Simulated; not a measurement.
# Ti10Rh2Sb4, PBE: a self-consistent calculation at fixed positions

Program: an electronic-structure code (development build), plane waves with its own PAW datasets. The cell is a slab in vacuum. It was generated, and needn't be a real material.

## Input

Lengths are in Å, energies in eV and positions fractional. Keys for the starting density, mixing and convergence are left out.

```yaml
crystal:
  lattice:
    - [15.182052, 0.0, 0.0]
    - [1.941385, -7.45314, 0.0]
    - [0.0, 0.0, 19.25648996]
  atoms:
    - { symbol: Ti, position: [0.612698, 0.731385, 0.53586958] }
    - { symbol: Ti, position: [0.52714, 0.371911, 0.51732432] }
    - { symbol: Ti, position: [0.912522, 0.888593, 0.53369126] }
    - { symbol: Ti, position: [0.012638, 0.163303, 0.5486134] }
    - { symbol: Ti, position: [0.118417, 0.789509, 0.49584253] }
    - { symbol: Ti, position: [0.682801, 0.070025, 0.51491552] }
    - { symbol: Ti, position: [0.433247, 0.781889, 0.5538113] }
    - { symbol: Ti, position: [0.836933, 0.505502, 0.55859038] }
    - { symbol: Ti, position: [0.331481, 0.15826, 0.50735877] }
    - { symbol: Ti, position: [0.494878, 0.001974, 0.44445026] }
    - { symbol: Rh, position: [0.977886, 0.046436, 0.44140962] }
    - { symbol: Rh, position: [0.831147, 0.229952, 0.51225459] }
    - { symbol: Sb, position: [0.296011, 0.559768, 0.52324792] }
    - { symbol: Sb, position: [0.031813, 0.529105, 0.49213877] }
    - { symbol: Sb, position: [0.215848, 0.014725, 0.55120212] }
    - { symbol: Sb, position: [0.787721, 0.710321, 0.44774904] }
kpoints:
  mp_grid: { grid: [2, 3, 1], shift: [0.5, 0.5, 0.0] }
magnetization:
  spin_polarized: false
scf:
  occupations: { method: fermi_dirac, width: 0.0898 }
  lower_state_search: "off"
hamiltonian:
  pseudopotentials: { kind: paw }
  xc: pbe
efield:
  axis: 3
  dipole_correction: true
basis:
  ecutwfc: 420
```

## Result

- Free energy: -63720.5907 eV per cell, -3982.5369 eV per atom (its zero depends on the PAW datasets)
- Energy extrapolated to zero smearing: -63720.0983 eV per cell
- Valence electrons: 214
- k-points at the start of the run: 3
- Spin: not polarised

Electrons near each atom are the smooth valence density's integral over a sphere (radii in Å: Ti 1.40, Rh 1.40, Sb 1.40). The spheres may overlap, only waves up to 11 Å⁻¹ are summed, and the values aren't ionic charges.

| Atom | Electrons |
|---|---|
| Ti 1 | 10.55 |
| Ti 2 | 10.39 |
| Ti 3 | 10.69 |
| Ti 4 | 10.74 |
| Ti 5 | 10.68 |
| Ti 6 | 10.49 |
| Ti 7 | 10.55 |
| Ti 8 | 10.80 |
| Ti 9 | 10.71 |
| Ti 10 | 10.55 |
| Rh 11 | 16.18 |
| Rh 12 | 16.20 |
| Sb 13 | 13.03 |
| Sb 14 | 13.06 |
| Sb 15 | 13.24 |
| Sb 16 | 13.06 |

Long-wave Fourier components of the smooth valence density, as its integral over the cell times exp(-iG·r), in electrons:

| h k l | d, Å | Re | Im |
|---|---|---|---|
| 0 0 1 | 19.256 | -204 | 12.0 |
| 1 0 0 | 14.692 | 24.4 | 12.0 |
| 1 0 1 | 11.680 | -18.1 | -13.9 |
| 1 0 -1 | 11.680 | -28.0 | -8.31 |
| 0 0 2 | 9.628 | 178 | -22.5 |
| 1 0 2 | 8.053 | 10.7 | 13.8 |
| 1 0 -2 | 8.053 | 28.3 | 3.55 |
| 0 1 0 | 7.453 | 26.7 | 7.57 |
| 1 1 0 | 7.447 | 9.06 | -11.8 |
| 2 0 0 | 7.346 | 12.0 | 22.5 |
| 0 1 1 | 6.951 | -23.8 | -10.8 |
| 0 1 -1 | 6.951 | -25.6 | -2.34 |
| 1 1 1 | 6.946 | 0.99 | 15.0 |
| 1 1 -1 | 6.946 | -19.2 | 3.81 |

This state isn't known to be the ground state.
